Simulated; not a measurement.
# P2Cs2H4O8, a composed functional: a self-consistent calculation at fixed positions

Program: an electronic-structure code (development build), plane waves with its own PAW datasets. The cell is a known structure type with other elements put in, at an estimated volume, with no exact symmetry. It was generated, and needn't be a real material.

## Input

Lengths are in Å, energies in eV and positions fractional. Keys for the starting density, mixing and convergence are left out.

```yaml
crystal:
  lattice:
    - [6.19890344, 0.0111877, 4.33462055]
    - [0.00801713, 6.22287058, 0.00438172]
    - [-1.69177639, 0.00117348, 4.4718394]
  atoms:
    - { symbol: P, position: [0.242565, 0.759507, 0.273922] }
    - { symbol: P, position: [0.751831, 0.262284, 0.703551] }
    - { symbol: Cs, position: [0.252261, 0.229844, 0.782344] }
    - { symbol: Cs, position: [0.733735, 0.748921, 0.214472] }
    - { symbol: H, position: [0.418745, 0.751063, 0.771837] }
    - { symbol: H, position: [0.583473, 0.224611, 0.201869] }
    - { symbol: O, position: [0.403079, 0.750651, 0.995227] }
    - { symbol: O, position: [0.594688, 0.246801, 0.02817] }
    - { symbol: O, position: [0.335852, 0.743343, 0.536021] }
    - { symbol: O, position: [0.663147, 0.251894, 0.465291] }
    - { symbol: H, position: [0.99502, 0.490699, 0.477965] }
    - { symbol: H, position: [0.005968, 0.001643, 0.506755] }
    - { symbol: O, position: [0.135622, 0.535844, 0.27296] }
    - { symbol: O, position: [0.872774, 0.057741, 0.698889] }
    - { symbol: O, position: [0.859874, 0.457167, 0.739952] }
    - { symbol: O, position: [0.129839, 0.951646, 0.296295] }
kpoints:
  mp_grid: { grid: [3, 3, 4], shift: [0.5, 0.5, 0.0] }
magnetization:
  spin_polarized: false
scf:
  occupations: { method: fermi_dirac }
  lower_state_search: "off"
hamiltonian:
  pseudopotentials: { kind: paw }
  xc: { exchange: r2scan, correlation: pbe }
basis:
  ecutwfc: 500
```

## Result

- Free energy: -17509.4174 eV per cell, -1094.3386 eV per atom (its zero depends on the PAW datasets)
- Energy extrapolated to zero smearing: -17509.4174 eV per cell
- Valence electrons: 80
- k-points at the start of the run: 19
- Spin: not polarised

Electrons near each atom are the smooth valence density's integral over a sphere (radii in Å: P 1.39, Cs 1.40, H 0.66, O 0.95). The spheres may overlap, only waves up to 11 Å⁻¹ are summed, and the values aren't ionic charges.

| Atom | Electrons |
|---|---|
| P 1 | 9.47 |
| P 2 | 9.55 |
| Cs 3 | 6.72 |
| Cs 4 | 6.72 |
| H 5 | 0.89 |
| H 6 | 1.52 |
| O 7 | 6.05 |
| O 8 | 6.13 |
| O 9 | 5.91 |
| O 10 | 6.02 |
| H 11 | 0.60 |
| H 12 | 0.75 |
| O 13 | 5.88 |
| O 14 | 5.97 |
| O 15 | 5.97 |
| O 16 | 6.08 |

Long-wave Fourier components of the smooth valence density, as its integral over the cell times exp(-iG·r), in electrons:

| h k l | d, Å | Re | Im |
|---|---|---|---|
| 1 0 0 | 7.332 | -0.46 | -0.05 |
| 0 1 0 | 6.223 | 0.38 | -0.60 |
| 1 1 0 | 4.751 | 15.9 | -1.78 |
| 1 -1 0 | 4.737 | -15.4 | -0.39 |
| 0 0 1 | 4.634 | -4.23 | -0.84 |
| 1 0 1 | 4.442 | -15.3 | 0.86 |
| 0 1 -1 | 3.717 | -15.1 | 0.24 |
| 0 1 1 | 3.716 | 12.5 | 0.57 |
| 2 0 0 | 3.666 | -14.1 | -0.87 |
| 1 1 1 | 3.618 | -0.18 | -0.21 |
| 1 -1 1 | 3.613 | -0.33 | -0.18 |
| 1 0 -1 | 3.543 | 0.14 | -0.84 |
| 2 0 1 | 3.297 | -16.7 | -0.36 |
| 2 1 0 | 3.163 | -10.8 | -0.43 |

This state isn't known to be the ground state.
